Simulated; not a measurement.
# Os6Zr2, PBEsol: a self-consistent calculation at fixed positions

Program: an electronic-structure code (development build), plane waves with its own PAW datasets. The cell is a known structure type with other elements put in, at an estimated volume. It was generated, and needn't be a real material.

## Input

Lengths are in Å, energies in eV and positions fractional. Keys for the starting density, mixing and convergence are left out.

```yaml
crystal:
  lattice:
    - [0.0, 4.010811, 0.0]
    - [4.010811, 0.0, 0.0]
    - [2.005405, 2.005405, -8.651298]
  atoms:
    - { symbol: Os, position: [0.5, 0.0, 0.0] }
    - { symbol: Os, position: [0.0, 0.5, 0.0] }
    - { symbol: Os, position: [0.75, 0.25, 0.5] }
    - { symbol: Os, position: [0.25, 0.75, 0.5] }
    - { symbol: Os, position: [0.3751, 0.3751, 0.2498] }
    - { symbol: Os, position: [0.6249, 0.6249, 0.7502] }
    - { symbol: Zr, position: [0.1191, 0.1191, 0.7618] }
    - { symbol: Zr, position: [0.8809, 0.8809, 0.2382] }
kpoints:
  mp_grid: { grid: [5, 5, 2], shift: [0.0, 0.0, 0.5] }
magnetization:
  spin_polarized: false
scf:
  occupations: { method: fermi_dirac }
  lower_state_search: "off"
hamiltonian:
  pseudopotentials: { kind: paw }
  xc: pbesol
basis:
  ecutwfc: 420
```

## Result

- Free energy: -75761.9486 eV per cell, -9470.2436 eV per atom (its zero depends on the PAW datasets)
- Energy extrapolated to zero smearing: -75761.7804 eV per cell
- Valence electrons: 120
- k-points at the start of the run: 15
- Spin: not polarised

Electrons near each atom are the smooth valence density's integral over a sphere (radii in Å: Os 1.40, Zr 1.40). The spheres may overlap, only waves up to 11 Å⁻¹ are summed, and the values aren't ionic charges.

| Atom | Electrons |
|---|---|
| Os 1 | 14.78 |
| Os 2 | 14.78 |
| Os 3 | 14.65 |
| Os 4 | 14.65 |
| Os 5 | 14.73 |
| Os 6 | 14.73 |
| Zr 7 | 10.22 |
| Zr 8 | 10.22 |

Long-wave Fourier components of the smooth valence density, as its integral over the cell times exp(-iG·r), in electrons:

| h k l | d, Å | Re | Im |
|---|---|---|---|
| 0 0 1 | 8.651 | 1.68 | 0.00 |
| 0 0 2 | 4.326 | 7.57 | 0.00 |
| 0 1 0 | 3.907 | -4.71 | 0.00 |
| 0 1 1 | 3.907 | -4.71 | 0.00 |
| 1 0 0 | 3.907 | -4.71 | 0.00 |
| 1 0 1 | 3.907 | -4.71 | 0.00 |
| 0 1 2 | 3.293 | 5.81 | 0.00 |
| 0 1 -1 | 3.293 | 5.81 | 0.00 |
| 1 0 2 | 3.293 | 5.81 | 0.00 |
| 1 0 -1 | 3.293 | 5.81 | 0.00 |
| 0 0 3 | 2.884 | -2.64 | 0.00 |
| 1 1 1 | 2.836 | -6.01 | 0.00 |
| 1 -1 0 | 2.836 | -6.01 | 0.00 |
| 1 1 0 | 2.695 | 0.76 | 0.00 |

This state isn't known to be the ground state.
